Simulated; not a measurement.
# ClC4O4, a composed functional: a self-consistent calculation at fixed positions

Program: an electronic-structure code (development build), plane waves with its own PAW datasets. The system is an isolated atom, molecule or cluster in a periodic box.

## Input

Lengths are in Å, energies in eV and positions fractional. Keys for the starting density, mixing and convergence are left out.

```yaml
crystal:
  lattice:
    - [12.715526, 0.0, 0.0]
    - [0.0, 12.715526, 0.0]
    - [0.0, 0.0, 12.715526]
  atoms:
    - { symbol: Cl, position: [0.5, 0.5, 0.5], spin: 0.1111 }
    - { symbol: C, position: [0.578584319, 0.578584319, 0.578584319], spin: 0.1111 }
    - { symbol: O, position: [0.630800233, 0.630800233, 0.630800233], spin: 0.1111 }
    - { symbol: C, position: [0.578584319, 0.421415681, 0.421415681], spin: 0.1111 }
    - { symbol: O, position: [0.630800233, 0.369199767, 0.369199767], spin: 0.1111 }
    - { symbol: C, position: [0.421415681, 0.578584319, 0.421415681], spin: 0.1111 }
    - { symbol: O, position: [0.369199767, 0.630800233, 0.369199767], spin: 0.1111 }
    - { symbol: C, position: [0.421415681, 0.421415681, 0.578584319], spin: 0.1111 }
    - { symbol: O, position: [0.369199767, 0.369199767, 0.630800233], spin: 0.1111 }
kpoints:
  mp_grid: { grid: [1, 1, 1], shift: [0.0, 0.0, 0.0] }
magnetization:
  spin_polarized: true
scf:
  occupations: { method: gaussian, width: 0.0126 }
hamiltonian:
  pseudopotentials: { kind: paw }
  xc: { exchange: r2scan, correlation: pbe }
basis:
  ecutwfc: 500
```

## Result

- Free energy: -4341.0628 eV per cell, -482.3403 eV per atom (its zero depends on the PAW datasets)
- Energy extrapolated to zero smearing: -4341.0628 eV per cell
- Valence electrons: 47
- k-points at the start of the run: 1 (the crystal's symmetry wasn't imposed)
- Spin: collinear
- Total spin moment of the cell: about 1.0 μB

Electrons near each atom are the smooth valence density's integral over a sphere (radii in Å: Cl 1.28, C 1.06, O 0.95). The spheres may overlap, only waves up to 11 Å⁻¹ are summed, and the values aren't ionic charges. The spin moments are the program's own, from other spheres that don't overlap.

| Atom | Electrons | Spin moment, μB |
|---|---|---|
| Cl 1 | 7.56 | 0.12 |
| C 2 | 5.04 | 0.03 |
| O 3 | 6.00 | 0.02 |
| C 4 | 5.04 | 0.03 |
| O 5 | 6.00 | 0.02 |
| C 6 | 5.04 | 0.03 |
| O 7 | 6.00 | 0.02 |
| C 8 | 5.04 | 0.03 |
| O 9 | 6.00 | 0.02 |

Long-wave Fourier components of the smooth valence density, as its integral over the cell times exp(-iG·r), in electrons:

| h k l | d, Å | Re | Im |
|---|---|---|---|
| 0 0 1 | 12.716 | -36.2 | 0.00 |
| 0 1 0 | 12.716 | -36.2 | 0.00 |
| 1 0 0 | 12.716 | -36.2 | 0.00 |
| 0 1 1 | 8.991 | 28.5 | 0.00 |
| 0 1 -1 | 8.991 | 28.5 | 0.00 |
| 1 0 1 | 8.991 | 28.5 | 0.00 |
| 1 0 -1 | 8.991 | 28.5 | 0.00 |
| 1 1 0 | 8.991 | 28.5 | 0.00 |
| 1 -1 0 | 8.991 | 28.5 | 0.00 |
| 1 1 1 | 7.341 | -23.0 | -10.6 |
| 1 1 -1 | 7.341 | -23.0 | 10.6 |
| 1 -1 1 | 7.341 | -23.0 | 10.6 |
| 1 -1 -1 | 7.341 | -23.0 | -10.6 |
| 0 0 2 | 6.358 | 11.6 | 0.00 |

This state isn't known to be the ground state.
